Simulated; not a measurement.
# In4O8Cd2, r2SCAN: a self-consistent calculation at fixed positions

Program: an electronic-structure code (development build), plane waves with its own PAW datasets. The cell is strained, with displaced atoms. It was generated, and needn't be a real material.

## Input

Lengths are in Å, energies in eV and positions fractional. Keys for the starting density, mixing and convergence are left out.

```yaml
crystal:
  lattice:
    - [-0.007944, 4.666963, 4.66846]
    - [4.662196, -0.000149, 4.660666]
    - [4.662683, 4.659656, -0.000637]
  atoms:
    - { symbol: In, position: [0.653613, 0.634559, 0.617494] }
    - { symbol: In, position: [0.13643, 0.601928, 0.577348] }
    - { symbol: In, position: [0.669388, 0.611176, 0.160649] }
    - { symbol: In, position: [0.612705, 0.162617, 0.623905] }
    - { symbol: O, position: [0.864399, 0.82667, 0.900569] }
    - { symbol: O, position: [0.827103, 0.418372, 0.381548] }
    - { symbol: O, position: [0.872289, 0.881418, 0.394923] }
    - { symbol: O, position: [0.394143, 0.805329, 0.407826] }
    - { symbol: O, position: [0.421038, 0.859834, 0.859889] }
    - { symbol: O, position: [0.363528, 0.361577, 0.435577] }
    - { symbol: O, position: [0.849293, 0.415952, 0.862364] }
    - { symbol: O, position: [0.395831, 0.407459, 0.845088] }
    - { symbol: Cd, position: [0.029902, 0.006888, 0.978826] }
    - { symbol: Cd, position: [0.23356, 0.266777, 0.240264] }
kpoints:
  mp_grid: { grid: [4, 4, 4], shift: [0.5, 0.0, 0.0] }
magnetization:
  spin_polarized: false
scf:
  occupations: { method: cold, width: 0.1602 }
  lower_state_search: "off"
hamiltonian:
  pseudopotentials: { kind: paw }
  xc: r2scan
basis:
  ecutwfc: 500
```

## Result

- Free energy: -43530.4380 eV per cell, -3109.3170 eV per atom (its zero depends on the PAW datasets)
- Energy extrapolated to zero smearing: -43530.4380 eV per cell
- Valence electrons: 140
- k-points at the start of the run: 32
- Spin: not polarised

Electrons near each atom are the smooth valence density's integral over a sphere (radii in Å: In 1.40, O 0.95, Cd 1.40). The spheres may overlap, only waves up to 11 Å⁻¹ are summed, and the values aren't ionic charges.

| Atom | Electrons |
|---|---|
| In 1 | 11.68 |
| In 2 | 11.89 |
| In 3 | 12.22 |
| In 4 | 11.47 |
| O 5 | 5.66 |
| O 6 | 5.90 |
| O 7 | 5.67 |
| O 8 | 5.68 |
| O 9 | 5.64 |
| O 10 | 5.82 |
| O 11 | 5.68 |
| O 12 | 5.65 |
| Cd 13 | 18.71 |
| Cd 14 | 18.62 |

Long-wave Fourier components of the smooth valence density, as its integral over the cell times exp(-iG·r), in electrons:

| h k l | d, Å | Re | Im |
|---|---|---|---|
| 1 0 0 | 5.395 | 2.49 | 0.25 |
| 0 0 1 | 5.384 | -4.09 | -0.31 |
| 0 1 0 | 5.383 | -8.24 | -0.40 |
| 1 1 1 | 5.383 | -0.15 | -0.75 |
| 0 1 1 | 4.666 | 8.43 | 2.42 |
| 1 1 0 | 4.665 | -4.42 | -3.75 |
| 1 0 1 | 4.663 | 4.97 | -5.28 |
| 1 0 -1 | 3.302 | 28.4 | 3.22 |
| 1 -1 0 | 3.301 | 30.1 | -4.53 |
| 2 1 1 | 3.301 | 27.2 | -8.37 |
| 1 2 1 | 3.296 | 28.6 | -3.07 |
| 1 1 2 | 3.296 | 29.2 | 15.3 |
| 0 1 -1 | 3.296 | 29.0 | -4.13 |
| 1 -1 -1 | 2.817 | 19.3 | 16.5 |

This state isn't known to be the ground state.
